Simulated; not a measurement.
# Cu2Te4Ga2, r2SCAN: a self-consistent calculation at fixed positions

Program: an electronic-structure code (development build), plane waves with its own PAW datasets. The cell is strained, with displaced atoms. It was generated, and needn't be a real material.

## Input

Lengths are in Å, energies in eV and positions fractional. Keys for the starting density, mixing and convergence are left out.

```yaml
crystal:
  lattice:
    - [-0.007819, 5.926902, -0.064524]
    - [6.129884, -0.007819, -0.041917]
    - [3.102677, 3.023645, -6.014253]
  atoms:
    - { symbol: Cu, position: [0.992892, 0.996574, 0.005164] }
    - { symbol: Cu, position: [0.742045, 0.242696, 0.485813] }
    - { symbol: Te, position: [0.37824, 0.37276, 0.753096] }
    - { symbol: Te, position: [0.623088, 0.123731, 0.247455] }
    - { symbol: Te, position: [0.875778, 0.877522, 0.742883] }
    - { symbol: Te, position: [0.132723, 0.606353, 0.259816] }
    - { symbol: Ga, position: [0.502113, 0.507263, 0.995213] }
    - { symbol: Ga, position: [0.242845, 0.743583, 0.50164] }
kpoints:
  mp_grid: { grid: [4, 4, 3], shift: [0.5, 0.0, 0.0] }
magnetization:
  spin_polarized: false
scf:
  occupations: { method: fermi_dirac }
  lower_state_search: "off"
hamiltonian:
  pseudopotentials: { kind: paw }
  xc: r2scan
basis:
  ecutwfc: 500
```

## Result

- Free energy: -48824.7892 eV per cell, -6103.0986 eV per atom (its zero depends on the PAW datasets)
- Energy extrapolated to zero smearing: -48824.7890 eV per cell
- Valence electrons: 128
- k-points at the start of the run: 24
- Spin: not polarised

Electrons near each atom are the smooth valence density's integral over a sphere (radii in Å: Cu 1.40, Te 1.40, Ga 1.40). The spheres may overlap, only waves up to 11 Å⁻¹ are summed, and the values aren't ionic charges.

| Atom | Electrons |
|---|---|
| Cu 1 | 18.46 |
| Cu 2 | 18.56 |
| Te 3 | 14.26 |
| Te 4 | 14.30 |
| Te 5 | 14.29 |
| Te 6 | 14.28 |
| Ga 7 | 12.16 |
| Ga 8 | 12.12 |

Long-wave Fourier components of the smooth valence density, as the integral over the cell of the density times exp(-iG·r), in electrons:

| h k l | d, Å | Re | Im |
|---|---|---|---|
| 0 0 1 | 5.960 | -0.91 | -1.67 |
| 0 1 1 | 5.482 | 3.44 | 5.84 |
| 0 1 0 | 5.420 | 5.73 | -6.53 |
| 1 0 1 | 5.353 | 6.11 | -5.29 |
| 1 0 0 | 5.261 | 4.97 | 6.56 |
| 1 -1 0 | 4.266 | 0.16 | 2.26 |
| 1 1 1 | 4.254 | 0.30 | -3.04 |
| 1 1 2 | 3.505 | 50.2 | -37.6 |
| 1 -1 1 | 3.479 | 52.5 | 43.8 |
| 1 -1 -1 | 3.459 | 48.6 | -42.3 |
| 1 1 0 | 3.422 | 49.3 | 44.4 |
| 0 1 2 | 3.355 | 9.39 | -7.24 |
| 1 0 2 | 3.334 | 5.24 | 5.05 |
| 0 1 -1 | 3.313 | 7.67 | 5.40 |

This state isn't known to be the ground state.
